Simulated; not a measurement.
# Cl3Al, r2SCAN: a self-consistent calculation at fixed positions

Program: an electronic-structure code (development build), plane waves with its own PAW datasets. The cell matches entry 1010563 of the Crystallography Open Database, at 1.030 times its volume per atom.

## Input

Lengths are in Å, energies in eV and positions fractional. Keys for the starting density, mixing and convergence are left out.

```yaml
crystal:
  lattice:
    - [3.509999, 0.0, 0.0]
    - [-1.754999, 3.03975, 0.0]
    - [0.0, 0.0, 8.59571]
  atoms:
    - { symbol: Cl, position: [0.0, 0.0, 0.0] }
    - { symbol: Cl, position: [0.33333, 0.66667, 0.33333] }
    - { symbol: Cl, position: [0.66667, 0.33333, 0.66667] }
    - { symbol: Al, position: [0.0, 0.0, 0.5] }
kpoints:
  mp_grid: { grid: [6, 6, 2], shift: [0.0, 0.0, 0.5] }
magnetization:
  spin_polarized: false
scf:
  occupations: { method: fermi_dirac }
  lower_state_search: "off"
hamiltonian:
  pseudopotentials: { kind: paw }
  xc: r2scan
basis:
  ecutwfc: 500
```

## Result

- Free energy: -3793.8616 eV per cell, -948.4654 eV per atom (its zero depends on the PAW datasets)
- Energy extrapolated to zero smearing: -3793.8098 eV per cell
- Valence electrons: 24
- k-points at the start of the run: 10
- Spin: not polarised

Electrons near each atom are the smooth valence density's integral over a sphere (radii in Å: Cl 1.28, Al 1.40). The spheres may overlap, only waves up to 11 Å⁻¹ are summed, and the values aren't ionic charges.

| Atom | Electrons |
|---|---|
| Cl 1 | 6.02 |
| Cl 2 | 6.21 |
| Cl 3 | 6.21 |
| Al 4 | 1.96 |

Long-wave Fourier components of the smooth valence density, as the integral over the cell of the density times exp(-iG·r), in electrons:

| h k l | d, Å | Re | Im |
|---|---|---|---|
| 0 0 1 | 8.596 | -2.01 | 0.00 |
| 0 0 2 | 4.298 | 1.52 | 0.00 |
| 0 1 0 | 3.040 | 0.45 | 0.00 |
| 1 0 0 | 3.040 | 0.45 | 0.00 |
| 1 -1 0 | 3.040 | 0.45 | 0.00 |
| 0 1 1 | 2.866 | 9.40 | 0.00 |
| 0 1 -1 | 2.866 | -0.21 | 0.00 |
| 1 0 1 | 2.866 | -0.21 | 0.00 |
| 1 0 -1 | 2.866 | 9.40 | 0.00 |
| 1 -1 1 | 2.866 | 9.40 | 0.00 |
| 1 -1 -1 | 2.866 | -0.21 | 0.00 |
| 0 0 3 | 2.865 | 9.23 | 0.00 |
| 0 1 2 | 2.482 | -0.14 | 0.00 |
| 0 1 -2 | 2.482 | 7.57 | 0.00 |

This state isn't known to be the ground state.
